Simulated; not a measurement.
# Lu6Sb2Pt, a composed functional: a self-consistent calculation at fixed positions

Program: an electronic-structure code (development build), plane waves with its own PAW datasets. The cell is a known structure type with other elements put in, at an estimated volume, with no exact symmetry. It was generated, and needn't be a real material.

## Input

Lengths are in Å, energies in eV and positions fractional. Keys for the starting density, mixing and convergence are left out.

```yaml
crystal:
  lattice:
    - [8.42075626, 0.10802049, 0.13923234]
    - [-4.11682929, 7.01286444, -0.3581199]
    - [0.0717189, -0.17159924, 4.24636891]
  atoms:
    - { symbol: Lu, position: [0.601613, 0.980664, 0.51569] }
    - { symbol: Lu, position: [0.40243, 0.408561, 0.490357] }
    - { symbol: Lu, position: [0.032487, 0.646771, 0.529403] }
    - { symbol: Sb, position: [0.357064, 0.675318, 0.005005] }
    - { symbol: Sb, position: [0.690468, 0.344599, 0.075405] }
    - { symbol: Lu, position: [0.202873, 0.976793, 0.032877] }
    - { symbol: Lu, position: [0.780697, 0.767262, 0.019464] }
    - { symbol: Lu, position: [0.98808, 0.239244, 0.008835] }
    - { symbol: Pt, position: [0.99267, 0.996868, 0.521453] }
kpoints:
  mp_grid: { grid: [3, 3, 4], shift: [0.0, 0.0, 0.0] }
magnetization:
  spin_polarized: false
scf:
  occupations: { method: fermi_dirac }
  lower_state_search: "off"
hamiltonian:
  pseudopotentials: { kind: paw }
  xc:
    exchange: { pbe: { weight: 1.0, kappa: 1.298, mu: 0.2184 } }
    correlation: lda
basis:
  ecutwfc: 420
```

## Result

- Free energy: -114664.0829 eV per cell, -12740.4537 eV per atom (its zero depends on the PAW datasets)
- Energy extrapolated to zero smearing: -114663.9255 eV per cell
- Valence electrons: 198
- k-points at the start of the run: 19
- Spin: not polarised

Electrons near each atom are the smooth valence density's integral over a sphere (radii in Å: Lu 1.40, Sb 1.40, Pt 1.40). The spheres may overlap, only waves up to 11 Å⁻¹ are summed, and the values aren't ionic charges.

| Atom | Electrons |
|---|---|
| Lu 1 | 22.76 |
| Lu 2 | 22.74 |
| Lu 3 | 22.84 |
| Sb 4 | 13.27 |
| Sb 5 | 13.23 |
| Lu 6 | 22.98 |
| Lu 7 | 22.97 |
| Lu 8 | 22.88 |
| Pt 9 | 17.15 |

Long-wave Fourier components of the smooth valence density, as its integral over the cell times exp(-iG·r), in electrons:

| h k l | d, Å | Re | Im |
|---|---|---|---|
| 1 0 0 | 7.316 | 22.6 | 0.90 |
| 1 -1 0 | 7.137 | 18.4 | 1.46 |
| 0 1 0 | 7.047 | 19.3 | 13.1 |
| 0 0 1 | 4.234 | 7.56 | -6.94 |
| 2 -1 0 | 4.207 | -8.62 | -15.5 |
| 1 1 0 | 4.152 | 9.46 | 10.8 |
| 1 -2 0 | 4.054 | -14.6 | 6.27 |
| 0 1 -1 | 3.768 | 13.2 | -4.12 |
| 1 -1 1 | 3.761 | 2.34 | -4.53 |
| 1 0 -1 | 3.684 | 16.3 | 1.65 |
| 2 0 0 | 3.658 | 17.5 | -4.28 |
| 1 0 1 | 3.646 | 19.6 | 9.38 |
| 2 -2 0 | 3.569 | 6.05 | -5.13 |
| 1 -1 -1 | 3.533 | 13.6 | 2.43 |

This state isn't known to be the ground state.
